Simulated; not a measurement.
# F5PCoGe, PBE with spin-orbit coupling: a self-consistent calculation at fixed positions

Program: an electronic-structure code (development build), plane waves with its own PAW datasets. The cell is a crystal's, with a point defect. It was generated, and needn't be a real material.

## Input

Lengths are in Å, energies in eV and positions fractional. Keys for the starting density, mixing and convergence are left out.

```yaml
crystal:
  lattice:
    - [5.215993, -0.041063, 0.032983]
    - [-2.643558, 4.589336, -0.016807]
    - [0.053104, -3.046191, 4.718069]
  atoms:
    - { symbol: F, position: [0.408249, 0.2297, 0.273045] }
    - { symbol: F, position: [0.981644, 0.414076, 0.215999] }
    - { symbol: F, position: [0.79105, 0.807024, 0.260965] }
    - { symbol: F, position: [0.647888, 0.795193, 0.7782] }
    - { symbol: F, position: [0.948179, 0.505706, 0.729499] }
    - { symbol: P, position: [0.1957, 0.183441, 0.769219] }
    - { symbol: Co, position: [0.522507, 0.978382, 0.478796] }
    - { symbol: Ge, position: [0.914454, 0.96962, 0.00426] }
kpoints:
  mp_grid: { grid: [4, 5, 4], shift: [0.0, 0.0, 0.5] }
magnetization:
  noncollinear: true
  spin_orbit: true
scf:
  occupations: { method: fermi_dirac, width: 0.1476 }
hamiltonian:
  pseudopotentials: { kind: paw_fr }
  xc: pbe
basis:
  ecutwfc: 420
```

## Result

- Free energy: -14210.0803 eV per cell, -1776.2600 eV per atom (its zero depends on the PAW datasets)
- Energy extrapolated to zero smearing: -14209.8204 eV per cell
- Valence electrons: 71
- k-points at the start of the run: 40
- Spin: spinor wavefunctions, with every site's spin moment under 0.01 μB

Electrons near each atom are the smooth valence density's integral over a sphere (radii in Å: F 0.96, P 1.39, Co 1.39, Ge 1.40). The spheres may overlap, only waves up to 11 Å⁻¹ are summed, and the values aren't ionic charges.

| Atom | Electrons |
|---|---|
| F 1 | 6.58 |
| F 2 | 6.66 |
| F 3 | 6.65 |
| F 4 | 7.09 |
| F 5 | 6.60 |
| P 6 | 4.09 |
| Co 7 | 15.87 |
| Ge 8 | 15.62 |

Long-wave Fourier components of the smooth valence density, as its integral over the cell times exp(-iG·r), in electrons:

| h k l | d, Å | Re | Im |
|---|---|---|---|
| 0 0 1 | 4.718 | -2.39 | -5.37 |
| 0 1 -1 | 4.348 | 3.43 | 3.86 |
| 1 -1 0 | 4.327 | 0.63 | 7.53 |
| 1 0 0 | 4.301 | 1.16 | 15.1 |
| 1 -1 1 | 3.853 | 18.7 | 1.03 |
| 0 1 0 | 3.838 | 18.4 | 3.85 |
| 1 0 -1 | 3.778 | 23.9 | 1.80 |
| 0 1 -2 | 2.797 | 27.3 | -4.85 |
| 1 0 1 | 2.796 | 19.0 | 5.17 |
| 1 -1 -1 | 2.781 | 23.4 | 3.79 |
| 1 -2 1 | 2.648 | 12.0 | -3.16 |
| 1 1 -1 | 2.612 | 10.0 | 1.68 |
| 2 -1 0 | 2.608 | -0.66 | 6.91 |
| 1 -1 2 | 2.417 | -5.04 | 8.04 |

A later search on this cell and these settings reached a state 117 meV per atom lower, so the state above isn't the ground state.
